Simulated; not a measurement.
# YbSe, a composed functional: a self-consistent calculation at fixed positions

Program: an electronic-structure code (development build), plane waves with its own PAW datasets. The cell is a known structure type with other elements put in, then strained and with its atoms displaced. It was generated, and needn't be a real material.

## Input

Lengths are in Å, energies in eV and positions fractional. Keys for the starting density, mixing and convergence are left out.

```yaml
crystal:
  lattice:
    - [-0.060455, 2.738856, 2.701711]
    - [2.825841, -0.040492, 2.681748]
    - [2.856372, 2.749424, -0.071023]
  atoms:
    - { symbol: Yb, position: [0.041056, 0.94683, 0.007363], spin: 1.0 }
    - { symbol: Se, position: [0.448146, 0.525233, 0.489528] }
kpoints:
  mp_grid: { grid: [3, 3, 3], shift: [0, 0, 0] }
magnetization:
  spin_polarized: true
scf:
  occupations: { method: fermi_dirac }
hamiltonian:
  pseudopotentials: { kind: paw }
  xc:
    exchange: pbe
    correlation: pbe
    exx: { coeff: 0.493, omega: 0.246 }
basis:
  ecutwfc: 420
```

## Result

The hybrid ran on the mesh above. Its free energy and density were then corrected to a 6×6×6 mesh, by adding the change that a PBE run showed between the two meshes.

- Free energy: -19268.7446 eV per cell, -9634.3723 eV per atom (its zero depends on the PAW datasets)
- Valence electrons: 40
- k-points at the start of the run: 14
- Spin: collinear, with every site's spin moment under 0.01 μB

Electrons near each atom are the smooth valence density's integral over a sphere (radii in Å: Yb 1.40, Se 1.40). The spheres may overlap, only waves up to 11 Å⁻¹ are summed, and the values aren't ionic charges.

| Atom | Electrons |
|---|---|
| Yb 1 | 22.40 |
| Se 2 | 15.42 |

Long-wave Fourier components of the smooth valence density, as its integral over the cell times exp(-iG·r), in electrons:

| h k l | d, Å | Re | Im |
|---|---|---|---|
| 0 0 1 | 3.260 | 5.82 | -1.57 |
| 1 0 0 | 3.241 | 5.84 | -8.14 |
| 0 1 0 | 3.213 | 4.99 | 7.50 |
| 1 1 1 | 3.150 | 6.07 | -2.11 |
| 0 1 1 | 2.870 | 26.2 | 3.60 |
| 1 0 1 | 2.764 | 24.6 | -0.74 |
| 1 1 0 | 2.726 | 25.8 | 2.91 |
| 1 0 -1 | 2.010 | 19.4 | -0.55 |
| 1 -1 0 | 2.002 | 16.9 | -3.12 |
| 1 1 2 | 1.980 | 19.2 | 2.07 |
| 0 1 -1 | 1.959 | 18.3 | 2.68 |
| 1 2 1 | 1.945 | 18.4 | 4.73 |
| 2 1 1 | 1.923 | 17.5 | 1.34 |
| 1 -1 -1 | 1.734 | 2.65 | -7.99 |

This state isn't known to be the ground state.
